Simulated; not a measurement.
# Fe2Li2As2O2Cu2, r2SCAN: a self-consistent calculation at fixed positions

Program: an electronic-structure code (development build), plane waves with its own PAW datasets. The cell is a stack of two films. It was generated, and needn't be a real material.

## Input

Lengths are in Å, energies in eV and positions fractional. Keys for the starting density, mixing and convergence are left out.

```yaml
crystal:
  lattice:
    - [5.866618, -0.015387, -0.010851]
    - [0.192952, 3.391153, -0.015283]
    - [-0.013896, -0.032949, 7.466482]
  atoms:
    - { symbol: Fe, position: [0.168642, 0.422242, 0.160937], spin: 4.0 }
    - { symbol: Fe, position: [0.17239, 0.921075, 0.485945], spin: -4.0 }
    - { symbol: Li, position: [0.928991, 0.908761, 0.152803] }
    - { symbol: Li, position: [0.411535, 0.410659, 0.486024] }
    - { symbol: As, position: [0.40754, 0.916474, 0.160357] }
    - { symbol: As, position: [0.934661, 0.415073, 0.488534] }
    - { symbol: O, position: [0.217828, 0.154514, 0.817217] }
    - { symbol: O, position: [0.716191, 0.270773, 0.764877] }
    - { symbol: Cu, position: [0.495871, 0.35437, 0.942624], spin: 1.0 }
    - { symbol: Cu, position: [0.960696, 0.705443, 0.795317], spin: -1.0 }
kpoints:
  mp_grid: { grid: [3, 5, 3], shift: [0.5, 0.5, 0.0] }
magnetization:
  spin_polarized: true
scf:
  occupations: { method: gaussian, width: 0.0716 }
hamiltonian:
  pseudopotentials: { kind: paw }
  xc: r2scan
basis:
  ecutwfc: 500
```

## Result

- Free energy: -33503.4703 eV per cell, -3350.3470 eV per atom (its zero depends on the PAW datasets)
- Energy extrapolated to zero smearing: -33503.4683 eV per cell
- Valence electrons: 118
- k-points at the start of the run: 23
- Spin: collinear
- Total spin moment of the cell: about -1.3 μB

Electrons near each atom are the smooth valence density's integral over a sphere (radii in Å: Fe 1.40, Li 1.40, As 1.40, O 0.95, Cu 1.40). The spheres may overlap, only waves up to 11 Å⁻¹ are summed, and the values aren't ionic charges. The spin moments are the program's own, from other spheres that don't overlap.

| Atom | Electrons | Spin moment, μB |
|---|---|---|
| Fe 1 | 15.94 | 2.27 |
| Fe 2 | 15.87 | -2.46 |
| Li 3 | 2.99 | -0.01 |
| Li 4 | 2.93 | -0.01 |
| As 5 | 14.52 | -0.04 |
| As 6 | 14.36 | 0.01 |
| O 7 | 5.48 | -0.27 |
| O 8 | 5.55 | -0.20 |
| Cu 9 | 18.95 | -0.07 |
| Cu 10 | 18.26 | -0.36 |

Long-wave Fourier components of the smooth valence density, as its integral over the cell times exp(-iG·r), in electrons:

| h k l | d, Å | Re | Im |
|---|---|---|---|
| 0 0 1 | 7.466 | 10.3 | 5.49 |
| 1 0 0 | 5.858 | 14.5 | -23.8 |
| 1 0 -1 | 4.616 | -7.36 | -11.8 |
| 1 0 1 | 4.602 | -47.6 | 7.61 |
| 0 0 2 | 3.733 | 4.82 | 4.28 |
| 0 1 0 | 3.392 | -11.5 | -6.16 |
| 1 0 -2 | 3.153 | 2.45 | -6.89 |
| 1 0 2 | 3.144 | -20.2 | -3.49 |
| 0 1 -1 | 3.098 | -7.19 | -2.28 |
| 0 1 1 | 3.078 | -9.08 | -13.2 |
| 1 1 0 | 3.007 | -6.22 | 7.46 |
| 2 0 0 | 2.929 | 19.3 | 4.27 |
| 1 -1 0 | 2.869 | -7.75 | -27.9 |
| 1 1 -1 | 2.798 | 9.36 | 16.5 |

This state isn't known to be the ground state.
